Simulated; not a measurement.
# Br4Be2, r2SCAN: a self-consistent calculation at fixed positions

Program: an electronic-structure code (development build), plane waves with its own PAW datasets. The cell is a known structure type with other elements put in, then strained and with its atoms displaced. It was generated, and needn't be a real material.

## Input

Lengths are in Å, energies in eV and positions fractional. Keys for the starting density, mixing and convergence are left out.

```yaml
crystal:
  lattice:
    - [0.041033, -0.009343, 5.452679]
    - [5.549764, 0.101141, 0.040965]
    - [2.849346, 5.451281, -2.714617]
  atoms:
    - { symbol: Br, position: [0.125271, 0.092557, 0.264244] }
    - { symbol: Br, position: [0.897642, 0.889023, 0.768767] }
    - { symbol: Br, position: [0.382245, 0.31669, 0.752991] }
    - { symbol: Br, position: [0.601675, 0.64158, 0.247026] }
    - { symbol: Be, position: [0.209268, 0.029535, 0.983659] }
    - { symbol: Be, position: [0.760552, 0.010155, 0.969697] }
kpoints:
  mp_grid: { grid: [4, 4, 4], shift: [0.0, 0.5, 0.5] }
magnetization:
  spin_polarized: false
scf:
  occupations: { method: fermi_dirac }
  lower_state_search: "off"
hamiltonian:
  pseudopotentials: { kind: paw }
  xc: r2scan
basis:
  ecutwfc: 500
```

## Result

- Free energy: -11364.2276 eV per cell, -1894.0379 eV per atom (its zero depends on the PAW datasets)
- Energy extrapolated to zero smearing: -11364.2276 eV per cell
- Valence electrons: 32
- k-points at the start of the run: 32
- Spin: not polarised

Electrons near each atom are the smooth valence density's integral over a sphere (radii in Å: Br 1.40, Be 1.31). The spheres may overlap, only waves up to 11 Å⁻¹ are summed, and the values aren't ionic charges.

| Atom | Electrons |
|---|---|
| Br 1 | 6.10 |
| Br 2 | 6.20 |
| Br 3 | 6.19 |
| Br 4 | 6.09 |
| Be 5 | 1.96 |
| Be 6 | 1.96 |

Long-wave Fourier components of the smooth valence density, as its integral over the cell times exp(-iG·r), in electrons:

| h k l | d, Å | Re | Im |
|---|---|---|---|
| 0 0 1 | 5.393 | 2.80 | 0.15 |
| 0 1 1 | 5.006 | 4.80 | 1.49 |
| 1 0 -1 | 4.873 | 0.54 | -0.17 |
| 0 1 0 | 4.862 | 4.91 | -0.44 |
| 1 0 0 | 4.859 | 0.06 | -0.89 |
| 1 1 0 | 3.918 | 0.85 | -0.29 |
| 1 -1 -1 | 3.859 | -1.35 | 0.22 |
| 1 1 1 | 3.204 | -12.4 | -0.39 |
| 1 -1 -2 | 3.180 | -12.1 | -0.07 |
| 1 1 -1 | 3.136 | 12.2 | 1.60 |
| 1 -1 0 | 3.098 | 11.9 | -1.20 |
| 0 1 2 | 3.068 | -0.88 | 1.41 |
| 1 0 -2 | 3.007 | 0.40 | -0.36 |
| 1 0 1 | 2.997 | 0.05 | 0.77 |

This state isn't known to be the ground state.
